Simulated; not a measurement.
# Pr2Se6Y2, PBE: a self-consistent calculation at fixed positions

Program: an electronic-structure code (development build), plane waves with its own PAW datasets. The cell is a known structure type with other elements put in, then strained and with its atoms displaced. It was generated, and needn't be a real material.

## Input

Lengths are in Å, energies in eV and positions fractional. Keys for the starting density, mixing and convergence are left out.

```yaml
crystal:
  lattice:
    - [4.190688, 0.010863, -0.027589]
    - [2.077688, -6.611707, -0.123613]
    - [0.067805, -0.166044, -9.682326]
  atoms:
    - { symbol: Pr, position: [0.781395, 0.511699, 0.71996] }
    - { symbol: Pr, position: [0.188158, 0.475323, 0.27326] }
    - { symbol: Se, position: [0.365629, 0.292562, 0.937363] }
    - { symbol: Se, position: [0.55417, 0.766774, 0.435434] }
    - { symbol: Se, position: [0.623609, 0.674129, 0.052806] }
    - { symbol: Se, position: [0.301288, 0.329919, 0.559411] }
    - { symbol: "Y", position: [0.914358, 0.990246, 0.007242] }
    - { symbol: "Y", position: [0.944449, 0.03633, 0.517229] }
    - { symbol: Se, position: [0.987879, 0.834062, 0.754449] }
    - { symbol: Se, position: [0.860548, 0.172446, 0.259746] }
kpoints:
  mp_grid: { grid: [5, 3, 2], shift: [0.0, 0.0, 0.5] }
magnetization:
  spin_polarized: true
scf:
  occupations: { method: fermi_dirac }
hamiltonian:
  pseudopotentials: { kind: paw }
  xc: pbe
basis:
  ecutwfc: 420
```

## Result

- Free energy: -54398.2274 eV per cell, -5439.8227 eV per atom (its zero depends on the PAW datasets)
- Energy extrapolated to zero smearing: -54398.0366 eV per cell
- Valence electrons: 144
- k-points at the start of the run: 15
- Spin: collinear
- Total spin moment of the cell: about 4.0 μB

Electrons near each atom are the smooth valence density's integral over a sphere (radii in Å: Pr 1.40, Se 1.40, Y 1.40). The spheres may overlap, only waves up to 11 Å⁻¹ are summed, and the values aren't ionic charges. The spin moments are the program's own, from other spheres that don't overlap.

| Atom | Electrons | Spin moment, μB |
|---|---|---|
| Pr 1 | 10.45 | 1.98 |
| Pr 2 | 10.35 | 2.06 |
| Se 3 | 15.03 | -0.04 |
| Se 4 | 15.07 | -0.03 |
| Se 5 | 15.01 | -0.04 |
| Se 6 | 15.24 | -0.03 |
| Y 7 | 8.86 | 0.00 |
| Y 8 | 8.95 | 0.01 |
| Se 9 | 15.26 | -0.03 |
| Se 10 | 15.25 | -0.03 |

Long-wave Fourier components of the smooth valence density, as its integral over the cell times exp(-iG·r), in electrons:

| h k l | d, Å | Re | Im |
|---|---|---|---|
| 0 0 1 | 9.678 | -4.02 | 0.99 |
| 0 1 0 | 6.614 | -4.92 | -1.96 |
| 0 1 1 | 5.549 | -8.73 | 0.04 |
| 0 1 -1 | 5.377 | 5.79 | 2.80 |
| 0 0 2 | 4.839 | 11.1 | 1.27 |
| 1 0 0 | 4.001 | 3.92 | 8.67 |
| 1 1 0 | 3.988 | -0.64 | 9.04 |
| 0 1 2 | 3.970 | 4.75 | 6.62 |
| 0 1 -2 | 3.844 | 4.24 | -5.53 |
| 1 1 1 | 3.718 | -14.0 | -2.86 |
| 1 0 1 | 3.701 | 4.28 | 13.4 |
| 1 0 -1 | 3.694 | -10.2 | 0.56 |
| 1 1 -1 | 3.658 | 18.5 | 10.7 |
| 0 2 0 | 3.307 | -23.3 | 8.37 |

This state isn't known to be the ground state. An open f shell has many self-consistent states, and a run often ends in a higher one.
